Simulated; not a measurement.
# Cu2Br6W, a composed functional: a self-consistent calculation at fixed positions

Program: an electronic-structure code (development build), plane waves with its own PAW datasets. The cell is a known structure type with other elements put in, at an estimated volume. It was generated, and needn't be a real material.

## Input

Lengths are in Å, energies in eV and positions fractional. Keys for the starting density, mixing and convergence are left out.

```yaml
crystal:
  lattice:
    - [0.0, 4.909889, 4.909889]
    - [4.909889, 0.0, 4.909889]
    - [4.909889, 4.909889, 0.0]
  atoms:
    - { symbol: Cu, position: [0.25, 0.25, 0.25] }
    - { symbol: Cu, position: [0.75, 0.75, 0.75] }
    - { symbol: Br, position: [0.75979, 0.24021, 0.24021] }
    - { symbol: Br, position: [0.24021, 0.75979, 0.24021] }
    - { symbol: Br, position: [0.24021, 0.75979, 0.75979] }
    - { symbol: Br, position: [0.75979, 0.24021, 0.75979] }
    - { symbol: Br, position: [0.24021, 0.24021, 0.75979] }
    - { symbol: Br, position: [0.75979, 0.75979, 0.24021] }
    - { symbol: W, position: [0.0, 0.0, 0.0] }
kpoints:
  mp_grid: { grid: [3, 3, 3], shift: [0.0, 0.0, 0.0] }
magnetization:
  spin_polarized: false
scf:
  occupations: { method: fermi_dirac }
  lower_state_search: "off"
hamiltonian:
  pseudopotentials: { kind: paw }
  xc: { exchange: slater, correlation: lyp }
basis:
  ecutwfc: 420
```

## Result

- Free energy: -39000.7913 eV per cell, -4333.4213 eV per atom (its zero depends on the PAW datasets)
- Energy extrapolated to zero smearing: -39000.7394 eV per cell
- Valence electrons: 94
- k-points at the start of the run: 4
- Spin: not polarised

Electrons near each atom are the smooth valence density's integral over a sphere (radii in Å: Cu 1.40, Br 1.40, W 1.40). The spheres may overlap, only waves up to 11 Å⁻¹ are summed, and the values aren't ionic charges.

| Atom | Electrons |
|---|---|
| Cu 1 | 17.77 |
| Cu 2 | 17.77 |
| Br 3 | 6.13 |
| Br 4 | 6.13 |
| Br 5 | 6.13 |
| Br 6 | 6.13 |
| Br 7 | 6.13 |
| Br 8 | 6.13 |
| W 9 | 12.93 |

Long-wave Fourier components of the smooth valence density, as its integral over the cell times exp(-iG·r), in electrons:

| h k l | d, Å | Re | Im |
|---|---|---|---|
| 0 0 1 | 5.670 | 13.4 | 0.00 |
| 0 1 0 | 5.670 | 13.4 | 0.00 |
| 1 0 0 | 5.670 | 13.4 | 0.00 |
| 1 1 1 | 5.670 | 13.4 | 0.00 |
| 0 1 1 | 4.910 | -13.2 | 0.00 |
| 1 0 1 | 4.910 | -13.2 | 0.00 |
| 1 1 0 | 4.910 | -13.2 | 0.00 |
| 0 1 -1 | 3.472 | 32.1 | 0.00 |
| 1 0 -1 | 3.472 | 32.1 | 0.00 |
| 1 1 2 | 3.472 | 32.1 | 0.00 |
| 1 2 1 | 3.472 | 32.1 | 0.00 |
| 1 -1 0 | 3.472 | 32.1 | 0.00 |
| 2 1 1 | 3.472 | 32.1 | 0.00 |
| 0 1 2 | 2.961 | 6.83 | 0.00 |

This state isn't known to be the ground state.
